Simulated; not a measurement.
# Ni2O6Bi2, PBEsol +U: a self-consistent calculation at fixed positions

Program: an electronic-structure code (development build), plane waves with its own PAW datasets. The cell is a known structure type with other elements put in, at an estimated volume. It was generated, and needn't be a real material.

## Input

Lengths are in Å, energies in eV and positions fractional. Keys for the starting density, mixing and convergence are left out.

```yaml
crystal:
  lattice:
    - [3.89551865, 0.0, 0.0]
    - [0.0, 3.89551865, 0.0]
    - [0.0, 0.0, 7.7910373]
  atoms:
    - { symbol: Ni, position: [0.0, 0.0, 0.0], spin: 3.0 }
    - { symbol: Ni, position: [0.0, 0.0, 0.5], spin: 3.0 }
    - { symbol: O, position: [0.5, 0.0, 0.0] }
    - { symbol: O, position: [0.5, 0.0, 0.5] }
    - { symbol: O, position: [0.0, 0.5, 0.0] }
    - { symbol: O, position: [0.0, 0.5, 0.5] }
    - { symbol: O, position: [0.0, 0.0, 0.25] }
    - { symbol: O, position: [0.0, 0.0, 0.75] }
    - { symbol: Bi, position: [0.5, 0.5, 0.25] }
    - { symbol: Bi, position: [0.5, 0.5, 0.75] }
kpoints:
  mp_grid: { grid: [5, 5, 3], shift: [0.5, 0.5, 0.5] }
magnetization:
  spin_polarized: true
scf:
  occupations: { method: gaussian, width: 0.0129 }
hamiltonian:
  pseudopotentials: { kind: paw }
  xc: pbesol
  hubbard:
    projectors: all-electron-ortho-atomic
    sites: [{ species: Ni, l: d, u_eff: 6.64 }]
basis:
  ecutwfc: 420
```

## Result

- Free energy: -39447.3575 eV per cell, -3944.7357 eV per atom (its zero depends on the PAW datasets)
- Energy extrapolated to zero smearing: -39447.3572 eV per cell
- Valence electrons: 102
- k-points at the start of the run: 12
- Spin: collinear
- Total spin moment of the cell: about 2.0 μB

Electrons near each atom are the smooth valence density's integral over a sphere (radii in Å: Ni 1.38, O 0.95, Bi 1.40). The spheres may overlap, only waves up to 11 Å⁻¹ are summed, and the values aren't ionic charges. The spin moments are the program's own, from other spheres that don't overlap.

| Atom | Electrons | Spin moment, μB |
|---|---|---|
| Ni 1 | 18.40 | 1.33 |
| Ni 2 | 18.40 | 1.33 |
| O 3 | 5.58 | -0.12 |
| O 4 | 5.58 | -0.12 |
| O 5 | 5.58 | -0.12 |
| O 6 | 5.58 | -0.12 |
| O 7 | 5.57 | -0.13 |
| O 8 | 5.57 | -0.13 |
| Bi 9 | 12.35 | 0.01 |
| Bi 10 | 12.35 | 0.01 |

Long-wave Fourier components of the smooth valence density, as the integral over the cell of the density times exp(-iG·r), in electrons:

| h k l | d, Å | Re | Im |
|---|---|---|---|
| 0 0 2 | 3.896 | 20.3 | 0.00 |
| 0 1 0 | 3.896 | 20.3 | 0.00 |
| 1 0 0 | 3.896 | 20.3 | 0.00 |
| 0 1 2 | 2.755 | 31.4 | 0.00 |
| 0 1 -2 | 2.755 | 31.4 | 0.00 |
| 1 0 2 | 2.755 | 31.4 | 0.00 |
| 1 0 -2 | 2.755 | 31.4 | 0.00 |
| 1 1 0 | 2.755 | 31.4 | 0.00 |
| 1 -1 0 | 2.755 | 31.4 | 0.00 |
| 1 1 2 | 2.249 | -8.80 | 0.00 |
| 1 1 -2 | 2.249 | -8.80 | 0.00 |
| 1 -1 2 | 2.249 | -8.80 | 0.00 |
| 1 -1 -2 | 2.249 | -8.80 | 0.00 |
| 0 0 4 | 1.948 | 46.0 | 0.00 |

This state isn't known to be the ground state.
